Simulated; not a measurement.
# N2CCl2Tm2, PBE: a self-consistent calculation at fixed positions

Program: an electronic-structure code (development build), plane waves with its own PAW datasets. The cell is a known structure type with other elements put in, then strained and with its atoms displaced. It was generated, and needn't be a real material.

## Input

Lengths are in Å, energies in eV and positions fractional. Keys for the starting density, mixing and convergence are left out.

```yaml
crystal:
  lattice:
    - [0.052922, 4.054329, -0.021001]
    - [4.674344, -1.967265, -0.033514]
    - [1.031805, 0.047794, -6.955208]
  atoms:
    - { symbol: "N", position: [0.076261, 0.236912, 0.560225] }
    - { symbol: "N", position: [0.89395, 0.780167, 0.437561] }
    - { symbol: C, position: [0.997546, 0.023626, 0.509336] }
    - { symbol: Cl, position: [0.402636, 0.747462, 0.867409] }
    - { symbol: Cl, position: [0.626702, 0.239075, 0.137094] }
    - { symbol: Tm, position: [0.341803, 0.652271, 0.272305] }
    - { symbol: Tm, position: [0.684772, 0.3731, 0.724371] }
kpoints:
  mp_grid: { grid: [5, 4, 3], shift: [0.5, 0.0, 0.0] }
magnetization:
  spin_polarized: false
scf:
  occupations: { method: fermi_dirac }
  lower_state_search: "off"
hamiltonian:
  pseudopotentials: { kind: paw }
  xc: pbe
basis:
  ecutwfc: 420
```

## Result

- Free energy: -29009.9126 eV per cell, -4144.2732 eV per atom (its zero depends on the PAW datasets)
- Energy extrapolated to zero smearing: -29009.5595 eV per cell
- Valence electrons: 74
- k-points at the start of the run: 31
- Spin: not polarised

Electrons near each atom are the smooth valence density's integral over a sphere (radii in Å: N 1.02, C 1.06, Cl 1.28, Tm 1.40). The spheres may overlap, only waves up to 11 Å⁻¹ are summed, and the values aren't ionic charges.

| Atom | Electrons |
|---|---|
| N 1 | 5.62 |
| N 2 | 5.18 |
| C 3 | 5.38 |
| Cl 4 | 6.27 |
| Cl 5 | 6.27 |
| Tm 6 | 20.89 |
| Tm 7 | 20.91 |

Long-wave Fourier components of the smooth valence density, as its integral over the cell times exp(-iG·r), in electrons:

| h k l | d, Å | Re | Im |
|---|---|---|---|
| 0 0 1 | 6.945 | -10.3 | -0.07 |
| 0 1 0 | 4.642 | -20.0 | 1.52 |
| 0 1 1 | 4.171 | 23.6 | -2.01 |
| 1 0 0 | 3.748 | -14.2 | 2.74 |
| 1 -1 0 | 3.682 | -11.4 | 2.04 |
| 0 1 -1 | 3.609 | -22.7 | 2.91 |
| 0 0 2 | 3.473 | -25.7 | -0.88 |
| 1 0 1 | 3.402 | -34.0 | 1.63 |
| 1 -1 -1 | 3.327 | -32.6 | -0.56 |
| 1 0 -1 | 3.203 | 13.7 | -3.10 |
| 1 -1 1 | 3.185 | 15.6 | 0.10 |
| 0 1 2 | 3.015 | 2.84 | -1.19 |
| 1 0 2 | 2.644 | 28.5 | -1.93 |
| 1 -1 -2 | 2.596 | 24.3 | -0.44 |

This state isn't known to be the ground state.
